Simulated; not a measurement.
# Fe4Si2O8, PBE +U: a self-consistent calculation at fixed positions

Program: an electronic-structure code (development build), plane waves with its own PAW datasets. The cell matches entry 9005825 of the Crystallography Open Database, at 0.992 times its volume per atom.

## Input

Lengths are in Å, energies in eV and positions fractional. Keys for the starting density, mixing and convergence are left out.

```yaml
crystal:
  lattice:
    - [0.0, 4.14520945, 4.14520945]
    - [4.14520945, 0.0, 4.14520945]
    - [4.14520945, 4.14520945, 0.0]
  atoms:
    - { symbol: Fe, position: [0.625, 0.625, 0.625], spin: 4.0 }
    - { symbol: Fe, position: [0.125, 0.625, 0.625], spin: 4.0 }
    - { symbol: Fe, position: [0.625, 0.625, 0.125], spin: -4.0 }
    - { symbol: Fe, position: [0.625, 0.125, 0.625], spin: -4.0 }
    - { symbol: Si, position: [0.0, 0.0, 0.0] }
    - { symbol: Si, position: [0.25, 0.25, 0.25] }
    - { symbol: O, position: [0.3657, 0.3657, 0.3657] }
    - { symbol: O, position: [0.3471, 0.8843, 0.8843] }
    - { symbol: O, position: [0.3657, 0.3657, 0.9029] }
    - { symbol: O, position: [0.8843, 0.3471, 0.8843] }
    - { symbol: O, position: [0.9029, 0.3657, 0.3657] }
    - { symbol: O, position: [0.8843, 0.8843, 0.8843] }
    - { symbol: O, position: [0.3657, 0.9029, 0.3657] }
    - { symbol: O, position: [0.8843, 0.8843, 0.3471] }
kpoints:
  mp_grid: { grid: [4, 4, 4], shift: [0.0, 0.0, 0.0] }
magnetization:
  spin_polarized: true
scf:
  occupations: { method: fermi_dirac, width: 0.0315 }
hamiltonian:
  pseudopotentials: { kind: paw }
  xc: pbe
  hubbard:
    projectors: all-electron-ortho-atomic
    sites:
      - { species: Fe, l: d, u_eff: 5.47 }
      - { species: O, l: p, u_eff: 3.92 }
basis:
  ecutwfc: 420
```

## Result

- Free energy: -23721.9266 eV per cell, -1694.4233 eV per atom (its zero depends on the PAW datasets)
- Energy extrapolated to zero smearing: -23721.9266 eV per cell
- Valence electrons: 120
- k-points at the start of the run: 18
- Spin: collinear
- Total spin moment of the cell: about 0.0 μB

Electrons near each atom are the smooth valence density's integral over a sphere (radii in Å: Fe 1.40, Si 1.40, O 0.95). The spheres may overlap, only waves up to 11 Å⁻¹ are summed, and the values aren't ionic charges. The spin moments are the program's own, from other spheres that don't overlap.

| Atom | Electrons | Spin moment, μB |
|---|---|---|
| Fe 1 | 15.32 | 3.53 |
| Fe 2 | 15.32 | 3.53 |
| Fe 3 | 15.32 | -3.53 |
| Fe 4 | 15.32 | -3.53 |
| Si 5 | 6.61 | 0.00 |
| Si 6 | 6.61 | 0.00 |
| O 7 | 5.90 | -0.02 |
| O 8 | 5.90 | -0.02 |
| O 9 | 5.90 | 0.02 |
| O 10 | 5.90 | 0.02 |
| O 11 | 5.90 | -0.02 |
| O 12 | 5.90 | -0.02 |
| O 13 | 5.90 | 0.02 |
| O 14 | 5.90 | 0.02 |

Long-wave Fourier components of the smooth valence density, as its integral over the cell times exp(-iG·r), in electrons:

| h k l | d, Å | Re | Im |
|---|---|---|---|
| 0 0 1 | 4.787 | -14.4 | 14.4 |
| 0 1 0 | 4.787 | -14.4 | 14.4 |
| 1 0 0 | 4.787 | -14.4 | 14.4 |
| 1 1 1 | 4.787 | -14.4 | -14.4 |
| 0 1 -1 | 2.931 | 2.24 | 0.00 |
| 1 0 -1 | 2.931 | 2.26 | 0.00 |
| 1 1 2 | 2.931 | 2.26 | 0.00 |
| 1 -1 0 | 2.931 | 2.26 | 0.00 |
| 1 2 1 | 2.931 | 2.26 | 0.00 |
| 2 1 1 | 2.931 | 2.24 | 0.00 |
| 0 1 2 | 2.500 | 15.4 | 15.4 |
| 0 2 1 | 2.500 | 15.4 | 15.4 |
| 1 0 2 | 2.500 | 15.3 | 15.3 |
| 1 1 -1 | 2.500 | 15.3 | -15.3 |

This state isn't known to be the ground state.
